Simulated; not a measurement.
# SDy2HfO5, PBE: a self-consistent calculation at fixed positions

Program: an electronic-structure code (development build), plane waves with its own PAW datasets. The cell is a slab in vacuum. It was generated, and needn't be a real material.

## Input

Lengths are in Å, energies in eV and positions fractional. Keys for the starting density, mixing and convergence are left out.

```yaml
crystal:
  lattice:
    - [6.453175, 0.0, 0.0]
    - [-3.048171, -5.738059, 0.0]
    - [0.0, 0.0, 19.28269685]
  atoms:
    - { symbol: S, position: [0.110021, 0.105917, 0.47917976] }
    - { symbol: Dy, position: [0.974284, 0.554992, 0.55919029] }
    - { symbol: Dy, position: [0.542869, 0.946507, 0.55500862] }
    - { symbol: Hf, position: [0.602768, 0.612926, 0.47590277] }
    - { symbol: O, position: [0.756123, 0.748067, 0.55719329] }
    - { symbol: O, position: [0.284853, 0.585338, 0.51751047] }
    - { symbol: O, position: [0.625864, 0.922503, 0.44260923] }
    - { symbol: O, position: [0.921484, 0.63874, 0.44080971] }
    - { symbol: O, position: [0.587518, 0.274344, 0.51344845] }
kpoints:
  mp_grid: { grid: [3, 3, 1], shift: [0.5, 0.0, 0.0] }
magnetization:
  spin_polarized: false
scf:
  occupations: { method: fermi_dirac, width: 0.0167 }
  lower_state_search: "off"
hamiltonian:
  pseudopotentials: { kind: paw }
  xc: pbe
efield:
  axis: 3
  dipole_correction: true
basis:
  ecutwfc: 420
```

## Result

- Free energy: -40665.0234 eV per cell, -4518.3359 eV per atom (its zero depends on the PAW datasets)
- Energy extrapolated to zero smearing: -40664.9909 eV per cell
- Valence electrons: 102
- k-points at the start of the run: 5
- Spin: not polarised

Electrons near each atom are the smooth valence density's integral over a sphere (radii in Å: S 1.32, Dy 1.40, Hf 1.40, O 0.95). The spheres may overlap, only waves up to 11 Å⁻¹ are summed, and the values aren't ionic charges.

| Atom | Electrons |
|---|---|
| S 1 | 4.79 |
| Dy 2 | 18.04 |
| Dy 3 | 18.11 |
| Hf 4 | 24.61 |
| O 5 | 5.80 |
| O 6 | 5.68 |
| O 7 | 5.52 |
| O 8 | 5.46 |
| O 9 | 5.56 |

Long-wave Fourier components of the smooth valence density, as its integral over the cell times exp(-iG·r), in electrons:

| h k l | d, Å | Re | Im |
|---|---|---|---|
| 0 0 1 | 19.283 | -96.7 | 7.92 |
| 0 0 2 | 9.641 | 82.2 | -14.0 |
| 0 0 3 | 6.428 | -61.2 | 17.1 |
| 0 1 0 | 5.738 | -17.7 | 33.1 |
| 1 0 0 | 5.699 | -18.8 | 27.6 |
| 1 -1 0 | 5.550 | -2.59 | 2.45 |
| 0 1 1 | 5.500 | 15.8 | -30.6 |
| 0 1 -1 | 5.500 | 18.8 | -31.7 |
| 1 0 1 | 5.465 | 18.6 | -24.3 |
| 1 0 -1 | 5.465 | 18.8 | -27.8 |
| 1 -1 1 | 5.333 | 1.04 | -13.4 |
| 1 -1 -1 | 5.333 | 1.49 | 8.50 |
| 0 1 2 | 4.931 | -13.8 | 24.4 |
| 0 1 -2 | 4.931 | -18.7 | 26.9 |

This state isn't known to be the ground state.
